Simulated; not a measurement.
# K2Sn2Sb2, r2SCAN0: a self-consistent calculation at fixed positions

Program: an electronic-structure code (development build), plane waves with its own PAW datasets. The cell is strained, with displaced atoms. It was generated, and needn't be a real material.

## Input

Lengths are in Å, energies in eV and positions fractional. Keys for the starting density, mixing and convergence are left out.

```yaml
crystal:
  lattice:
    - [2.171424, 3.761934, 0.001713]
    - [-2.174435, 3.763672, -0.000189]
    - [0.005745, 0.002659, 13.109669]
  atoms:
    - { symbol: K, position: [0.335254, 0.261336, 0.696885] }
    - { symbol: K, position: [0.631551, 0.733028, 0.204686] }
    - { symbol: Sn, position: [0.914479, 0.080721, 0.995026] }
    - { symbol: Sn, position: [0.915489, 0.011313, 0.520505] }
    - { symbol: Sb, position: [0.371413, 0.265269, 0.387564] }
    - { symbol: Sb, position: [0.659795, 0.751733, 0.864606] }
kpoints:
  mp_grid: { grid: [3, 3, 1], shift: [0, 0, 0] }
magnetization:
  spin_polarized: false
scf:
  occupations: { method: gaussian, width: 0.0213 }
hamiltonian:
  pseudopotentials: { kind: paw }
  xc: r2scan0
basis:
  ecutwfc: 500
```

## Result

The hybrid ran on the mesh above. Its free energy and density were then corrected to a 5×5×2 mesh, by adding the change that an r2SCAN run showed between the two meshes.

- Free energy: -28160.7301 eV per cell, -4693.4550 eV per atom (its zero depends on the PAW datasets)
- Valence electrons: 76
- k-points at the start of the run: 5
- Spin: not polarised

Electrons near each atom are the smooth valence density's integral over a sphere (radii in Å: K 1.40, Sn 1.40, Sb 1.40). The spheres may overlap, only waves up to 11 Å⁻¹ are summed, and the values aren't ionic charges.

| Atom | Electrons |
|---|---|
| K 1 | 7.90 |
| K 2 | 7.84 |
| Sn 3 | 12.11 |
| Sn 4 | 12.16 |
| Sb 5 | 13.15 |
| Sb 6 | 13.15 |

Long-wave Fourier components of the smooth valence density, as the integral over the cell of the density times exp(-iG·r), in electrons:

| h k l | d, Å | Re | Im |
|---|---|---|---|
| 0 0 1 | 13.110 | -1.77 | 3.54 |
| 0 0 2 | 6.555 | 12.0 | 15.1 |
| 0 0 3 | 4.370 | -2.19 | 2.22 |
| 0 1 0 | 3.765 | 16.2 | -5.32 |
| 1 1 0 | 3.763 | -6.38 | 5.82 |
| 1 0 0 | 3.762 | -3.36 | 10.2 |
| 0 1 -1 | 3.619 | 2.80 | 11.7 |
| 0 1 1 | 3.618 | -3.38 | 16.5 |
| 1 1 1 | 3.617 | 2.09 | -17.4 |
| 1 0 1 | 3.617 | -1.56 | 17.2 |
| 1 1 -1 | 3.616 | -0.34 | -14.1 |
| 1 0 -1 | 3.615 | 4.92 | 11.6 |
| 0 0 4 | 3.277 | 1.38 | 7.30 |
| 0 1 -2 | 3.265 | 17.1 | -5.71 |

This state isn't known to be the ground state.
